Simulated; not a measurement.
# Cu2Al2S4, PBEsol: a self-consistent calculation at fixed positions

Program: an electronic-structure code (development build), plane waves with its own PAW datasets. The cell is strained, with displaced atoms. It was generated, and needn't be a real material.

## Input

Lengths are in Å, energies in eV and positions fractional. Keys for the starting density, mixing and convergence are left out.

```yaml
crystal:
  lattice:
    - [-0.171436, 5.222682, 0.135249]
    - [5.42573, -0.171436, 0.098264]
    - [2.530939, 2.393204, -5.154061]
  atoms:
    - { symbol: Cu, position: [0.021416, 0.040982, 0.021536] }
    - { symbol: Cu, position: [0.692631, 0.204965, 0.475891] }
    - { symbol: Al, position: [0.536059, 0.538311, 0.000445] }
    - { symbol: Al, position: [0.244998, 0.778512, 0.505827] }
    - { symbol: S, position: [0.447337, 0.446887, 0.708409] }
    - { symbol: S, position: [0.688834, 0.155966, 0.194823] }
    - { symbol: S, position: [0.89948, 0.863749, 0.735036] }
    - { symbol: S, position: [0.106335, 0.656258, 0.234452] }
kpoints:
  mp_grid: { grid: [4, 4, 4], shift: [0.5, 0.5, 0.5] }
magnetization:
  spin_polarized: false
scf:
  occupations: { method: fermi_dirac }
  lower_state_search: "off"
hamiltonian:
  pseudopotentials: { kind: paw }
  xc: pbesol
basis:
  ecutwfc: 420
```

## Result

- Free energy: -17770.1323 eV per cell, -2221.2665 eV per atom (its zero depends on the PAW datasets)
- Energy extrapolated to zero smearing: -17770.1322 eV per cell
- Valence electrons: 68
- k-points at the start of the run: 32
- Spin: not polarised

Electrons near each atom are the smooth valence density's integral over a sphere (radii in Å: Cu 1.40, Al 1.40, S 1.32). The spheres may overlap, only waves up to 11 Å⁻¹ are summed, and the values aren't ionic charges.

| Atom | Electrons |
|---|---|
| Cu 1 | 19.00 |
| Cu 2 | 19.02 |
| Al 3 | 2.45 |
| Al 4 | 2.42 |
| S 5 | 5.46 |
| S 6 | 6.17 |
| S 7 | 5.61 |
| S 8 | 5.42 |

Long-wave Fourier components of the smooth valence density, as the integral over the cell of the density times exp(-iG·r), in electrons:

| h k l | d, Å | Re | Im |
|---|---|---|---|
| 0 0 1 | 5.263 | 0.45 | -4.75 |
| 0 1 0 | 4.893 | 18.7 | -16.9 |
| 1 0 0 | 4.770 | 10.6 | 14.9 |
| 0 1 1 | 4.740 | 6.46 | 5.87 |
| 1 0 1 | 4.574 | 23.4 | -18.5 |
| 1 -1 0 | 3.884 | 0.11 | -0.70 |
| 1 1 1 | 3.636 | 3.12 | -18.1 |
| 1 -1 -1 | 3.142 | 27.6 | -8.01 |
| 1 -1 1 | 3.108 | 28.3 | 14.2 |
| 1 1 0 | 3.084 | 30.5 | 12.5 |
| 0 1 -1 | 2.998 | 14.0 | 12.5 |
| 1 0 -1 | 2.984 | 17.4 | -11.6 |
| 1 1 2 | 2.907 | 20.1 | -7.08 |
| 0 1 2 | 2.893 | 19.8 | -20.1 |

This state isn't known to be the ground state.
